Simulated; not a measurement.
# In4Li4O8, PBE: a self-consistent calculation at fixed positions

Program: an electronic-structure code (development build), plane waves with its own PAW datasets. The cell is strained, with displaced atoms. It was generated, and needn't be a real material.

## Input

Lengths are in Å, energies in eV and positions fractional. Keys for the starting density, mixing and convergence are left out.

```yaml
crystal:
  lattice:
    - [-2.050106, 2.045087, 4.624786]
    - [4.32388, 0.032943, 0.089323]
    - [2.115993, 6.406621, -4.721016]
  atoms:
    - { symbol: In, position: [0.974833, 0.016095, 0.014312] }
    - { symbol: In, position: [0.527311, 0.035796, 0.497146] }
    - { symbol: In, position: [0.158894, 0.243902, 0.656187] }
    - { symbol: In, position: [0.626837, 0.265259, 0.117949] }
    - { symbol: Li, position: [0.252184, 0.49506, 0.242828] }
    - { symbol: Li, position: [0.741986, 0.476256, 0.757016] }
    - { symbol: Li, position: [0.369409, 0.678696, 0.892446] }
    - { symbol: Li, position: [0.883903, 0.779811, 0.376861] }
    - { symbol: O, position: [0.426659, 0.297518, 0.884798] }
    - { symbol: O, position: [0.921409, 0.310453, 0.379965] }
    - { symbol: O, position: [0.983434, 0.510262, 0.028711] }
    - { symbol: O, position: [0.481055, 0.508744, 0.490038] }
    - { symbol: O, position: [0.313482, 0.952211, 0.263579] }
    - { symbol: O, position: [0.76207, 0.995746, 0.728239] }
    - { symbol: O, position: [0.069605, 0.759916, 0.613591] }
    - { symbol: O, position: [0.566949, 0.755704, 0.100135] }
kpoints:
  mp_grid: { grid: [4, 5, 3], shift: [0.5, 0.0, 0.5] }
magnetization:
  spin_polarized: false
scf:
  occupations: { method: fermi_dirac }
  lower_state_search: "off"
hamiltonian:
  pseudopotentials: { kind: paw }
  xc: pbe
basis:
  ecutwfc: 420
```

## Result

- Free energy: -27752.5499 eV per cell, -1734.5344 eV per atom (its zero depends on the PAW datasets)
- Energy extrapolated to zero smearing: -27752.5479 eV per cell
- Valence electrons: 112
- k-points at the start of the run: 30
- Spin: not polarised

Electrons near each atom are the smooth valence density's integral over a sphere (radii in Å: In 1.40, Li 1.40, O 0.95). The spheres may overlap, only waves up to 11 Å⁻¹ are summed, and the values aren't ionic charges.

| Atom | Electrons |
|---|---|
| In 1 | 11.45 |
| In 2 | 11.85 |
| In 3 | 11.70 |
| In 4 | 12.00 |
| Li 5 | 3.64 |
| Li 6 | 3.17 |
| Li 7 | 4.00 |
| Li 8 | 3.20 |
| O 9 | 5.81 |
| O 10 | 5.61 |
| O 11 | 5.71 |
| O 12 | 5.66 |
| O 13 | 5.68 |
| O 14 | 5.70 |
| O 15 | 5.63 |
| O 16 | 5.69 |

Long-wave Fourier components of the smooth valence density, as the integral over the cell of the density times exp(-iG·r), in electrons:

| h k l | d, Å | Re | Im |
|---|---|---|---|
| 0 0 1 | 7.771 | 1.38 | -0.84 |
| 1 0 0 | 4.972 | -3.45 | 2.33 |
| 1 0 -1 | 4.690 | -0.51 | 0.36 |
| 0 1 0 | 3.987 | 9.35 | -14.6 |
| 0 0 2 | 3.885 | 14.6 | -15.8 |
| 1 -1 -1 | 3.864 | 10.4 | -17.0 |
| 1 0 1 | 3.820 | 8.58 | 14.2 |
| 0 1 1 | 3.812 | 0.15 | 0.40 |
| 1 -1 0 | 3.711 | -0.74 | 0.96 |
| 1 0 -2 | 3.458 | -3.74 | 8.44 |
| 0 1 -1 | 3.331 | -5.17 | -1.39 |
| 1 -1 -2 | 3.254 | 0.38 | 0.24 |
| 0 1 2 | 3.045 | -0.21 | -3.14 |
| 1 -1 1 | 2.997 | 1.17 | 11.1 |

This state isn't known to be the ground state.
